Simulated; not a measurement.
# Sc2B4HfSb, a composed functional: a self-consistent calculation at fixed positions

Program: an electronic-structure code (development build), plane waves with its own PAW datasets. The cell is a stack of two films. It was generated, and needn't be a real material.

## Input

Lengths are in Å, energies in eV and positions fractional. Keys for the starting density, mixing and convergence are left out.

```yaml
crystal:
  lattice:
    - [4.425622, -0.008926, -0.016324]
    - [1.548119, 3.256818, 0.002269]
    - [-0.030266, 0.020084, 8.139934]
  atoms:
    - { symbol: Sc, position: [0.295847, 0.35094, 0.105643] }
    - { symbol: Sc, position: [0.67933, 0.717991, 0.381996] }
    - { symbol: B, position: [0.690325, 0.750221, 0.105158] }
    - { symbol: B, position: [0.113365, 0.970733, 0.323764] }
    - { symbol: B, position: [0.802676, 0.149648, 0.174179] }
    - { symbol: B, position: [0.264907, 0.399543, 0.4274] }
    - { symbol: Hf, position: [0.848004, 0.116834, 0.679779] }
    - { symbol: Sb, position: [0.598881, 0.726178, 0.854642] }
kpoints:
  mp_grid: { grid: [5, 6, 3], shift: [0.5, 0.0, 0.5] }
magnetization:
  spin_polarized: false
scf:
  occupations: { method: fermi_dirac }
  lower_state_search: "off"
hamiltonian:
  pseudopotentials: { kind: paw }
  xc: { exchange: b88, correlation: pbe }
basis:
  ecutwfc: 420
```

## Result

- Free energy: -27167.9504 eV per cell, -3395.9938 eV per atom (its zero depends on the PAW datasets)
- Energy extrapolated to zero smearing: -27167.8896 eV per cell
- Valence electrons: 75
- k-points at the start of the run: 46
- Spin: not polarised

Electrons near each atom are the smooth valence density's integral over a sphere (radii in Å: Sc 1.40, B 1.15, Hf 1.40, Sb 1.40). The spheres may overlap, only waves up to 11 Å⁻¹ are summed, and the values aren't ionic charges.

| Atom | Electrons |
|---|---|
| Sc 1 | 10.02 |
| Sc 2 | 10.01 |
| B 3 | 3.19 |
| B 4 | 2.91 |
| B 5 | 3.11 |
| B 6 | 2.60 |
| Hf 7 | 24.10 |
| Sb 8 | 13.74 |

Long-wave Fourier components of the smooth valence density, as its integral over the cell times exp(-iG·r), in electrons:

| h k l | d, Å | Re | Im |
|---|---|---|---|
| 0 0 1 | 8.140 | -1.78 | 12.2 |
| 0 0 2 | 4.070 | -13.9 | -5.38 |
| 1 0 0 | 4.001 | -1.65 | 23.1 |
| 1 0 -1 | 3.603 | 8.32 | -15.0 |
| 1 0 1 | 3.578 | -27.9 | -3.57 |
| 1 1 0 | 3.315 | 4.47 | -2.67 |
| 0 1 0 | 3.260 | 7.99 | -2.02 |
| 1 1 -1 | 3.072 | -12.8 | -17.6 |
| 1 1 1 | 3.067 | -6.06 | 16.3 |
| 0 1 1 | 3.031 | -3.15 | 15.2 |
| 0 1 -1 | 3.021 | -11.9 | -9.23 |
| 1 0 -2 | 2.866 | -4.36 | 2.67 |
| 1 0 2 | 2.841 | -7.56 | -25.9 |
| 0 0 3 | 2.713 | 8.36 | -12.6 |

This state isn't known to be the ground state.
